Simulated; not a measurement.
# Pd4As4S4, r2SCAN: a self-consistent calculation at fixed positions

Program: an electronic-structure code (development build), plane waves with its own PAW datasets. The cell is a known structure type with other elements put in, then strained and with its atoms displaced. It was generated, and needn't be a real material.

## Input

Lengths are in Å, energies in eV and positions fractional. Keys for the starting density, mixing and convergence are left out.

```yaml
crystal:
  lattice:
    - [5.68937, -0.269625, 0.005528]
    - [-0.269625, 6.038784, 0.090727]
    - [0.005528, 0.090727, 5.949345]
  atoms:
    - { symbol: Pd, position: [0.99528, 0.993098, 0.000289] }
    - { symbol: Pd, position: [0.479089, 0.011565, 0.487037] }
    - { symbol: Pd, position: [0.465157, 0.51605, 0.99221] }
    - { symbol: Pd, position: [0.997789, 0.504831, 0.489222] }
    - { symbol: As, position: [0.620925, 0.622331, 0.623426] }
    - { symbol: As, position: [0.914172, 0.394622, 0.105914] }
    - { symbol: As, position: [0.106258, 0.896903, 0.385278] }
    - { symbol: As, position: [0.41194, 0.116195, 0.904692] }
    - { symbol: S, position: [0.376352, 0.384684, 0.385045] }
    - { symbol: S, position: [0.124401, 0.624293, 0.860438] }
    - { symbol: S, position: [0.889097, 0.132073, 0.594161] }
    - { symbol: S, position: [0.597214, 0.898756, 0.112212] }
kpoints:
  mp_grid: { grid: [3, 3, 3], shift: [0.0, 0.5, 0.0] }
magnetization:
  spin_polarized: false
scf:
  occupations: { method: fermi_dirac }
  lower_state_search: "off"
hamiltonian:
  pseudopotentials: { kind: paw }
  xc: r2scan
basis:
  ecutwfc: 500
```

## Result

- Free energy: -51027.7469 eV per cell, -4252.3122 eV per atom (its zero depends on the PAW datasets)
- Energy extrapolated to zero smearing: -51027.6641 eV per cell
- Valence electrons: 156
- k-points at the start of the run: 14
- Spin: not polarised

Electrons near each atom are the smooth valence density's integral over a sphere (radii in Å: Pd 1.40, As 1.40, S 1.32). The spheres may overlap, only waves up to 11 Å⁻¹ are summed, and the values aren't ionic charges.

| Atom | Electrons |
|---|---|
| Pd 1 | 17.49 |
| Pd 2 | 17.59 |
| Pd 3 | 17.63 |
| Pd 4 | 17.69 |
| As 5 | 14.10 |
| As 6 | 14.11 |
| As 7 | 14.35 |
| As 8 | 14.31 |
| S 9 | 5.43 |
| S 10 | 5.59 |
| S 11 | 5.44 |
| S 12 | 5.61 |

Long-wave Fourier components of the smooth valence density, as its integral over the cell times exp(-iG·r), in electrons:

| h k l | d, Å | Re | Im |
|---|---|---|---|
| 0 1 0 | 6.017 | 0.62 | 1.34 |
| 0 0 1 | 5.947 | 1.17 | -1.71 |
| 1 0 0 | 5.672 | 1.10 | -4.95 |
| 1 -1 0 | 4.331 | -1.76 | -12.9 |
| 0 1 1 | 4.296 | -2.27 | -16.4 |
| 0 1 -1 | 4.167 | 1.56 | -10.1 |
| 1 0 1 | 4.113 | -4.85 | -18.8 |
| 1 0 -1 | 4.096 | 0.89 | 15.3 |
| 1 1 0 | 3.950 | -3.40 | -11.9 |
| 1 -1 -1 | 3.533 | 25.0 | -2.55 |
| 1 -1 1 | 3.470 | 23.8 | 16.2 |
| 1 1 1 | 3.325 | 24.9 | -0.02 |
| 1 1 -1 | 3.256 | 24.8 | 8.66 |
| 0 2 0 | 3.009 | 53.7 | -4.47 |

This state isn't known to be the ground state.
